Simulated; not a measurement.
# Rh3Pa, HSE06: a self-consistent calculation at fixed positions

Program: an electronic-structure code (development build), plane waves with its own PAW datasets. The cell is strained, with displaced atoms. It was generated, and needn't be a real material.

## Input

Lengths are in Å, energies in eV and positions fractional. Keys for the starting density, mixing and convergence are left out.

```yaml
crystal:
  lattice:
    - [4.11627, -0.030197, 0.004995]
    - [-0.030197, 4.039214, -0.044659]
    - [0.004995, -0.044659, 4.060397]
  atoms:
    - { symbol: Rh, position: [0.992572, 0.472048, 0.472855], spin: 1.0 }
    - { symbol: Rh, position: [0.568233, 0.035302, 0.454656], spin: 1.0 }
    - { symbol: Rh, position: [0.530222, 0.507318, 0.07588], spin: 1.0 }
    - { symbol: Pa, position: [0.010567, 0.985635, 0.002461] }
kpoints:
  mp_grid: { grid: [5, 5, 5], shift: [0, 0, 0] }
magnetization:
  spin_polarized: true
scf:
  occupations: { method: fermi_dirac }
hamiltonian:
  pseudopotentials: { kind: paw }
  xc: hse06
basis:
  ecutwfc: 420
```

## Result

- Free energy: -32865.5863 eV per cell, -8216.3966 eV per atom (its zero depends on the PAW datasets)
- Energy extrapolated to zero smearing: -32865.5482 eV per cell
- Valence electrons: 64
- k-points at the start of the run: 63
- Spin: collinear
- Total spin moment of the cell: about -1.1 μB

Electrons near each atom are the smooth valence density's integral over a sphere (radii in Å: Rh 1.40, Pa 1.40). The spheres may overlap, only waves up to 11 Å⁻¹ are summed, and the values aren't ionic charges. The spin moments are the program's own, from other spheres that don't overlap.

| Atom | Electrons | Spin moment, μB |
|---|---|---|
| Rh 1 | 16.60 | -0.41 |
| Rh 2 | 16.65 | -0.43 |
| Rh 3 | 16.59 | -0.45 |
| Pa 4 | 9.84 | 0.13 |

Long-wave Fourier components of the smooth valence density, as its integral over the cell times exp(-iG·r), in electrons:

| h k l | d, Å | Re | Im |
|---|---|---|---|
| 1 0 0 | 4.116 | -4.55 | 8.15 |
| 0 0 1 | 4.060 | -6.71 | -12.1 |
| 0 1 0 | 4.038 | -6.13 | -3.91 |
| 1 -1 0 | 2.904 | -5.95 | 1.42 |
| 0 1 -1 | 2.895 | -3.90 | 1.29 |
| 1 0 1 | 2.893 | -3.78 | 2.32 |
| 1 0 -1 | 2.887 | -8.17 | -8.58 |
| 1 1 0 | 2.861 | -4.04 | 1.68 |
| 0 1 1 | 2.832 | -5.34 | 8.15 |
| 1 -1 1 | 2.382 | 26.4 | -4.38 |
| 1 1 -1 | 2.354 | 24.0 | -4.21 |
| 1 -1 -1 | 2.343 | 25.6 | -4.05 |
| 1 1 1 | 2.324 | 24.0 | -5.13 |
| 2 0 0 | 2.058 | 19.6 | -7.39 |

This state isn't known to be the ground state.
